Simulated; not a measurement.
# Yb2S4Rb2, PBE: a self-consistent calculation at fixed positions

Program: an electronic-structure code (development build), plane waves with its own PAW datasets. The cell is strained, with displaced atoms. It was generated, and needn't be a real material.

## Input

Lengths are in Å, energies in eV and positions fractional. Keys for the starting density, mixing and convergence are left out.

```yaml
crystal:
  lattice:
    - [5.952191, 3.334315, -0.136714]
    - [-1.94954, 3.274517, -0.080874]
    - [1.931089, 0.903669, 7.422307]
  atoms:
    - { symbol: Yb, position: [0.979517, 0.50126, 0.505415] }
    - { symbol: Yb, position: [0.497335, 0.996014, 0.504683] }
    - { symbol: S, position: [0.284861, 0.52274, 0.706665] }
    - { symbol: S, position: [0.779049, 0.94473, 0.68506] }
    - { symbol: S, position: [0.235994, 0.995217, 0.314052] }
    - { symbol: S, position: [0.727965, 0.532192, 0.309116] }
    - { symbol: Rb, position: [0.010159, 0.99442, 0.005916] }
    - { symbol: Rb, position: [0.495452, 0.495706, 0.004087] }
kpoints:
  mp_grid: { grid: [3, 5, 3], shift: [0.5, 0.5, 0.0] }
magnetization:
  spin_polarized: false
scf:
  occupations: { method: fermi_dirac }
  lower_state_search: "off"
hamiltonian:
  pseudopotentials: { kind: paw }
  xc: pbe
basis:
  ecutwfc: 420
```

## Result

- Free energy: -37744.5647 eV per cell, -4718.0706 eV per atom (its zero depends on the PAW datasets)
- Energy extrapolated to zero smearing: -37744.3639 eV per cell
- Valence electrons: 90
- k-points at the start of the run: 23
- Spin: not polarised

Electrons near each atom are the smooth valence density's integral over a sphere (radii in Å: Yb 1.40, S 1.32, Rb 1.40). The spheres may overlap, only waves up to 11 Å⁻¹ are summed, and the values aren't ionic charges.

| Atom | Electrons |
|---|---|
| Yb 1 | 22.18 |
| Yb 2 | 22.14 |
| S 3 | 5.40 |
| S 4 | 5.51 |
| S 5 | 5.40 |
| S 6 | 5.45 |
| Rb 7 | 7.51 |
| Rb 8 | 7.52 |

Long-wave Fourier components of the smooth valence density, as the integral over the cell of the density times exp(-iG·r), in electrons:

| h k l | d, Å | Re | Im |
|---|---|---|---|
| 0 0 1 | 7.458 | -36.6 | 1.07 |
| 1 0 0 | 6.596 | -0.64 | 1.71 |
| 1 0 1 | 5.718 | 0.30 | -3.44 |
| 1 0 -1 | 4.413 | 0.04 | -3.20 |
| 0 1 0 | 3.807 | -0.12 | 3.36 |
| 0 0 2 | 3.729 | 36.1 | -2.43 |
| 1 0 2 | 3.672 | 1.26 | 1.55 |
| 0 1 -1 | 3.451 | 0.33 | -0.98 |
| 2 0 1 | 3.349 | -24.2 | -4.63 |
| 0 1 1 | 3.334 | -1.24 | -1.83 |
| 1 -1 0 | 3.318 | -21.9 | -2.95 |
| 2 0 0 | 3.298 | 31.4 | 5.72 |
| 1 1 0 | 3.277 | -24.2 | -2.89 |
| 1 -1 1 | 3.237 | 31.3 | 1.30 |

This state isn't known to be the ground state.
